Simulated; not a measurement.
# TmSi2Rh2, PBE: a self-consistent calculation at fixed positions

Program: an electronic-structure code (development build), plane waves with its own PAW datasets. The cell is a slab in vacuum. It was generated, and needn't be a real material.

## Input

Lengths are in Å, energies in eV and positions fractional. Keys for the starting density, mixing and convergence are left out.

```yaml
crystal:
  lattice:
    - [4.106755, 0.0, 0.0]
    - [2.102554, -5.169098, 0.0]
    - [0.0, 0.0, 15.812893]
  atoms:
    - { symbol: Tm, position: [0.87877, 0.223618, 0.227177] }
    - { symbol: Si, position: [0.34625, 0.253351, 0.06151] }
    - { symbol: Si, position: [0.521331, 0.888513, 0.132465] }
    - { symbol: Rh, position: [0.718835, 0.502382, 0.039892] }
    - { symbol: Rh, position: [0.184959, 0.646755, 0.154791] }
kpoints:
  mp_grid: { grid: [5, 4, 1], shift: [0.0, 0.5, 0.0] }
magnetization:
  spin_polarized: false
scf:
  occupations: { method: fermi_dirac }
  lower_state_search: "off"
hamiltonian:
  pseudopotentials: { kind: paw }
  xc: pbe
basis:
  ecutwfc: 420
```

## Result

- Free energy: -26988.4777 eV per cell, -5397.6955 eV per atom (its zero depends on the PAW datasets)
- Energy extrapolated to zero smearing: -26988.2351 eV per cell
- Valence electrons: 65
- k-points at the start of the run: 10
- Spin: not polarised

Electrons near each atom are the smooth valence density's integral over a sphere (radii in Å: Tm 1.40, Si 1.40, Rh 1.40). The spheres may overlap, only waves up to 11 Å⁻¹ are summed, and the values aren't ionic charges.

| Atom | Electrons |
|---|---|
| Tm 1 | 20.78 |
| Si 2 | 3.51 |
| Si 3 | 3.70 |
| Rh 4 | 16.18 |
| Rh 5 | 16.31 |

Long-wave Fourier components of the smooth valence density, as its integral over the cell times exp(-iG·r), in electrons:

| h k l | d, Å | Re | Im |
|---|---|---|---|
| 0 0 1 | 15.813 | 35.0 | -44.5 |
| 0 0 2 | 7.906 | -10.4 | -34.2 |
| 0 0 3 | 5.271 | -13.1 | 0.84 |
| 0 1 0 | 5.169 | -17.9 | -8.44 |
| 0 1 1 | 4.913 | -25.9 | 8.56 |
| 0 1 -1 | 4.913 | -7.66 | -3.57 |
| 0 1 2 | 4.327 | -7.26 | 23.6 |
| 0 1 -2 | 4.327 | -16.5 | 0.48 |
| 0 0 4 | 3.953 | 10.7 | 6.25 |
| 1 1 0 | 3.829 | 19.8 | -11.9 |
| 1 0 0 | 3.804 | 12.6 | 11.6 |
| 1 1 1 | 3.721 | 0.69 | -24.8 |
| 1 1 -1 | 3.721 | 10.2 | 11.0 |
| 1 0 1 | 3.699 | 5.44 | -8.39 |

This state isn't known to be the ground state.
